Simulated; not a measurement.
# KF6RhRb2, PBE with spin-orbit coupling: a self-consistent calculation at fixed positions

Program: an electronic-structure code (development build), plane waves with its own PAW datasets. The cell is strained, with displaced atoms. It was generated, and needn't be a real material.

## Input

Lengths are in Å, energies in eV and positions fractional. Keys for the starting density, mixing and convergence are left out.

```yaml
crystal:
  lattice:
    - [-0.016501, 4.260599, 4.316544]
    - [4.304679, -0.019421, 4.319465]
    - [4.282009, 4.240848, 0.00325]
  atoms:
    - { symbol: K, position: [0.484085, 0.502795, 0.494583] }
    - { symbol: F, position: [0.772181, 0.220816, 0.2332] }
    - { symbol: F, position: [0.23513, 0.773793, 0.214639] }
    - { symbol: F, position: [0.216741, 0.754855, 0.782271] }
    - { symbol: F, position: [0.807451, 0.208651, 0.76511] }
    - { symbol: F, position: [0.218549, 0.234758, 0.791192] }
    - { symbol: F, position: [0.772832, 0.781148, 0.218067] }
    - { symbol: Rh, position: [0.002347, 0.009996, 0.992664] }
    - { symbol: Rb, position: [0.238838, 0.258708, 0.251825] }
    - { symbol: Rb, position: [0.733468, 0.757784, 0.743734] }
kpoints:
  mp_grid: { grid: [4, 4, 4], shift: [0.5, 0.5, 0.0] }
magnetization:
  noncollinear: true
  spin_orbit: true
scf:
  occupations: { method: methfessel_paxton, width: 0.0142 }
hamiltonian:
  pseudopotentials: { kind: paw_fr }
  xc: pbe
basis:
  ecutwfc: 420
```

## Result

- Free energy: -19334.3522 eV per cell, -1933.4352 eV per atom (its zero depends on the PAW datasets)
- Energy extrapolated to zero smearing: -19334.3522 eV per cell
- Valence electrons: 86
- k-points at the start of the run: 32
- Spin: spinor wavefunctions, with every site's spin moment under 0.01 μB

Electrons near each atom are the smooth valence density's integral over a sphere (radii in Å: K 1.40, F 0.96, Rh 1.40, Rb 1.40). The spheres may overlap, only waves up to 11 Å⁻¹ are summed, and the values aren't ionic charges.

| Atom | Electrons |
|---|---|
| K 1 | 8.07 |
| F 2 | 6.74 |
| F 3 | 6.76 |
| F 4 | 6.72 |
| F 5 | 6.81 |
| F 6 | 6.76 |
| F 7 | 6.72 |
| Rh 8 | 17.23 |
| Rb 9 | 7.47 |
| Rb 10 | 7.46 |

Long-wave Fourier components of the smooth valence density, as its integral over the cell times exp(-iG·r), in electrons:

| h k l | d, Å | Re | Im |
|---|---|---|---|
| 0 1 0 | 4.974 | 12.7 | -0.53 |
| 1 0 0 | 4.970 | 14.1 | -1.20 |
| 1 1 1 | 4.944 | 12.1 | -1.23 |
| 0 0 1 | 4.939 | 13.5 | 0.31 |
| 1 1 0 | 4.316 | 20.9 | -0.21 |
| 0 1 1 | 4.301 | 20.7 | 0.50 |
| 1 0 1 | 4.260 | 21.4 | 0.70 |
| 1 2 1 | 3.049 | 13.8 | -0.49 |
| 1 0 -1 | 3.045 | 14.4 | -3.32 |
| 1 -1 0 | 3.041 | 14.6 | 5.48 |
| 2 1 1 | 3.032 | 14.2 | 4.60 |
| 0 1 -1 | 3.032 | 14.4 | -0.28 |
| 1 1 2 | 3.013 | 13.7 | -0.11 |
| 1 2 0 | 2.602 | 2.71 | -1.23 |

This state isn't known to be the ground state.
